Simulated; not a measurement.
# Cd4C8N8S8Se, r2SCAN: a self-consistent calculation at fixed positions

Program: an electronic-structure code (development build), plane waves with its own PAW datasets. The cell is a crystal's, with a point defect. It was generated, and needn't be a real material.

## Input

Lengths are in Å, energies in eV and positions fractional. Keys for the starting density, mixing and convergence are left out.

```yaml
crystal:
  lattice:
    - [3.827779, 1.866785, 6.197713]
    - [5.735444, -10.178553, 0.190908]
    - [1.754756, 4.153357, -6.310723]
  atoms:
    - { symbol: Cd, position: [0.019265, 0.012444, 0.034917] }
    - { symbol: Cd, position: [0.492686, 0.507186, 0.494495] }
    - { symbol: Cd, position: [0.7554, 0.239826, 0.722076] }
    - { symbol: Cd, position: [0.257174, 0.748297, 0.245903] }
    - { symbol: C, position: [0.51103, 0.017791, 0.285286] }
    - { symbol: C, position: [0.005142, 0.512007, 0.79053] }
    - { symbol: C, position: [0.262669, 0.266178, 0.0408] }
    - { symbol: C, position: [0.771919, 0.775511, 0.551389] }
    - { symbol: C, position: [0.257292, 0.22971, 0.48072] }
    - { symbol: C, position: [0.755716, 0.735275, 0.973293] }
    - { symbol: C, position: [0.004608, 0.471605, 0.209538] }
    - { symbol: C, position: [0.487959, 0.99652, 0.726435] }
    - { symbol: "N", position: [0.379116, 0.36195, 0.203964] }
    - { symbol: "N", position: [0.86266, 0.866374, 0.717741] }
    - { symbol: "N", position: [0.614663, 0.110308, 0.441605] }
    - { symbol: "N", position: [0.120288, 0.594132, 0.947823] }
    - { symbol: "N", position: [0.875862, 0.39767, 0.046236] }
    - { symbol: "N", position: [0.370666, 0.888607, 0.54218] }
    - { symbol: "N", position: [0.126199, 0.145147, 0.290031] }
    - { symbol: "N", position: [0.649146, 0.650353, 0.824107] }
    - { symbol: S, position: [0.830656, 0.394789, 0.572677] }
    - { symbol: S, position: [0.347703, 0.900958, 0.074968] }
    - { symbol: S, position: [0.094609, 0.149586, 0.820569] }
    - { symbol: S, position: [0.60982, 0.646831, 0.319715] }
    - { symbol: S, position: [0.391656, 0.347696, 0.670119] }
    - { symbol: S, position: [0.895449, 0.846304, 0.155149] }
    - { symbol: S, position: [0.65121, 0.103687, 0.925199] }
    - { symbol: S, position: [0.171751, 0.60329, 0.431598] }
    - { symbol: Se, position: [0.596052, 0.225582, 0.204049] }
kpoints:
  mp_grid: { grid: [3, 2, 3], shift: [0.5, 0.0, 0.5] }
magnetization:
  spin_polarized: false
scf:
  occupations: { method: cold, width: 0.0159 }
  lower_state_search: "off"
hamiltonian:
  pseudopotentials: { kind: paw }
  xc: r2scan
basis:
  ecutwfc: 500
```

## Result

- Free energy: -50874.3250 eV per cell, -1754.2871 eV per atom (its zero depends on the PAW datasets)
- Energy extrapolated to zero smearing: -50874.3250 eV per cell
- Valence electrons: 216
- k-points at the start of the run: 10
- Spin: not polarised

Electrons near each atom are the smooth valence density's integral over a sphere (radii in Å: Cd 1.40, C 1.06, N 1.02, S 1.32, Se 1.40). The spheres may overlap, only waves up to 11 Å⁻¹ are summed, and the values aren't ionic charges.

| Atom | Electrons |
|---|---|
| Cd 1 | 18.98 |
| Cd 2 | 18.72 |
| Cd 3 | 18.81 |
| Cd 4 | 18.70 |
| C 5 | 4.47 |
| C 6 | 4.51 |
| C 7 | 4.19 |
| C 8 | 4.28 |
| C 9 | 4.24 |
| C 10 | 4.99 |
| C 11 | 4.35 |
| C 12 | 4.05 |
| N 13 | 5.11 |
| N 14 | 5.12 |
| N 15 | 5.26 |
| N 16 | 5.23 |
| N 17 | 5.14 |
| N 18 | 4.79 |
| N 19 | 5.07 |
| N 20 | 5.30 |
| S 21 | 5.56 |
| S 22 | 5.56 |
| S 23 | 5.48 |
| S 24 | 5.35 |
| S 25 | 5.74 |
| S 26 | 5.93 |
| S 27 | 5.84 |
| S 28 | 5.38 |
| Se 29 | 15.03 |

Long-wave Fourier components of the smooth valence density, as the integral over the cell of the density times exp(-iG·r), in electrons:

| h k l | d, Å | Re | Im |
|---|---|---|---|
| 0 1 0 | 10.771 | 3.49 | -16.8 |
| 0 1 -1 | 6.843 | 14.1 | 2.22 |
| 1 0 0 | 6.759 | -12.7 | 5.85 |
| 0 0 1 | 6.487 | 3.07 | -18.5 |
| 1 0 -1 | 6.232 | 77.4 | -11.6 |
| 1 1 -1 | 6.099 | -13.7 | 11.5 |
| 1 -1 0 | 6.090 | -9.29 | -7.72 |
| 1 1 0 | 5.419 | 44.6 | 10.1 |
| 0 2 0 | 5.385 | -13.3 | -10.4 |
| 0 2 -1 | 5.257 | 2.34 | -10.5 |
| 1 -1 -1 | 4.888 | 10.6 | -10.3 |
| 0 1 1 | 4.799 | 47.2 | -4.13 |
| 1 2 -1 | 4.700 | 8.68 | 10.1 |
| 1 -2 0 | 4.505 | 7.50 | -13.7 |

This state isn't known to be the ground state.
